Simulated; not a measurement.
# Sr2NBr, PBE: a self-consistent calculation at fixed positions

Program: an electronic-structure code (development build), plane waves with its own PAW datasets. The cell is a slab in vacuum. It was generated, and needn't be a real material.

## Input

Lengths are in Å, energies in eV and positions fractional. Keys for the starting density, mixing and convergence are left out.

```yaml
crystal:
  lattice:
    - [3.937658, 0.0, 0.0]
    - [-1.943655, -3.441274, 0.0]
    - [0.0, 0.0, 22.77515525]
  atoms:
    - { symbol: Sr, position: [0.779113, 0.195827, 0.3732137] }
    - { symbol: Sr, position: [0.459332, 0.552442, 0.57239967] }
    - { symbol: "N", position: [0.824769, 0.231465, 0.6267863] }
    - { symbol: Br, position: [0.136787, 0.87147, 0.47137402] }
kpoints:
  mp_grid: { grid: [5, 5, 1], shift: [0.0, 0.0, 0.0] }
magnetization:
  spin_polarized: false
scf:
  occupations: { method: fermi_dirac }
  lower_state_search: "off"
hamiltonian:
  pseudopotentials: { kind: paw }
  xc: pbe
efield:
  axis: 3
  dipole_correction: true
basis:
  ecutwfc: 420
```

## Result

- Free energy: -10255.8166 eV per cell, -2563.9541 eV per atom (its zero depends on the PAW datasets)
- Energy extrapolated to zero smearing: -10255.6865 eV per cell
- Valence electrons: 32
- k-points at the start of the run: 13
- Spin: not polarised

Electrons near each atom are the smooth valence density's integral over a sphere (radii in Å: Sr 1.40, N 1.02, Br 1.40). The spheres may overlap, only waves up to 11 Å⁻¹ are summed, and the values aren't ionic charges.

| Atom | Electrons |
|---|---|
| Sr 1 | 8.00 |
| Sr 2 | 8.09 |
| N 3 | 4.38 |
| Br 4 | 6.14 |

Long-wave Fourier components of the smooth valence density, as its integral over the cell times exp(-iG·r), in electrons:

| h k l | d, Å | Re | Im |
|---|---|---|---|
| 0 0 1 | 22.775 | -25.9 | -0.32 |
| 0 0 2 | 11.388 | 11.4 | -0.68 |
| 0 0 3 | 7.592 | 2.82 | 2.64 |
| 0 0 4 | 5.694 | -9.99 | -3.91 |
| 0 0 5 | 4.555 | 8.78 | 3.25 |
| 0 0 6 | 3.796 | -2.89 | -0.75 |
| 0 1 0 | 3.441 | -0.42 | -4.34 |
| 1 0 0 | 3.429 | -0.19 | 4.41 |
| 1 -1 0 | 3.407 | -3.51 | 4.07 |
| 0 1 1 | 3.403 | -0.51 | -1.55 |
| 0 1 -1 | 3.403 | 1.71 | 5.51 |
| 1 0 1 | 3.390 | 1.85 | -4.16 |
| 1 0 -1 | 3.390 | -0.85 | 0.00 |
| 1 -1 1 | 3.369 | 0.17 | 0.46 |

This state isn't known to be the ground state.
